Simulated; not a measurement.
# SrS, HSE06: a self-consistent calculation at fixed positions

Program: an electronic-structure code (development build), plane waves with its own PAW datasets. The cell is a known structure type with other elements put in, then strained and with its atoms displaced. It was generated, and needn't be a real material.

## Input

Lengths are in Å, energies in eV and positions fractional. Keys for the starting density, mixing and convergence are left out.

```yaml
crystal:
  lattice:
    - [-0.023091, 3.08028, 2.943219]
    - [2.900253, -0.033931, 2.954059]
    - [2.849361, 3.040229, 0.01696]
  atoms:
    - { symbol: Sr, position: [0.047897, 0.96573, 0.972401] }
    - { symbol: S, position: [0.434282, 0.515003, 0.512751] }
kpoints:
  mp_grid: { grid: [3, 3, 4], shift: [0, 0, 0] }
magnetization:
  spin_polarized: false
scf:
  occupations: { method: fermi_dirac, width: 0.0383 }
hamiltonian:
  pseudopotentials: { kind: paw }
  xc: hse06
basis:
  ecutwfc: 420
```

## Result

The hybrid ran on the mesh above. Its free energy and density were then corrected to a 5×5×5 mesh, by adding the change that a PBE run showed between the two meshes.

- Free energy: -4453.5918 eV per cell, -2226.7959 eV per atom (its zero depends on the PAW datasets)
- Valence electrons: 16
- k-points at the start of the run: 19
- Spin: not polarised

Electrons near each atom are the smooth valence density's integral over a sphere (radii in Å: Sr 1.40, S 1.32). The spheres may overlap, only waves up to 11 Å⁻¹ are summed, and the values aren't ionic charges.

| Atom | Electrons |
|---|---|
| Sr 1 | 8.11 |
| S 2 | 5.46 |

Long-wave Fourier components of the smooth valence density, as the integral over the cell of the density times exp(-iG·r), in electrons:

| h k l | d, Å | Re | Im |
|---|---|---|---|
| 0 1 0 | 3.460 | 1.90 | 1.49 |
| 1 0 0 | 3.442 | 2.07 | -2.98 |
| 1 1 1 | 3.409 | 2.08 | -0.33 |
| 0 0 1 | 3.382 | 1.94 | 1.18 |
| 1 0 1 | 3.076 | 7.48 | 0.35 |
| 1 1 0 | 2.940 | 7.03 | 0.46 |
| 0 1 1 | 2.886 | 6.59 | 1.19 |
| 1 -1 0 | 2.131 | 3.22 | -0.81 |
| 2 1 1 | 2.128 | 3.43 | 0.06 |
| 0 1 -1 | 2.123 | 3.67 | 0.11 |
| 1 1 2 | 2.079 | 3.35 | 0.77 |
| 1 2 1 | 2.069 | 3.26 | 0.86 |
| 1 0 -1 | 2.050 | 2.92 | -0.70 |
| 1 -1 1 | 1.850 | 1.37 | -0.83 |

This state isn't known to be the ground state.
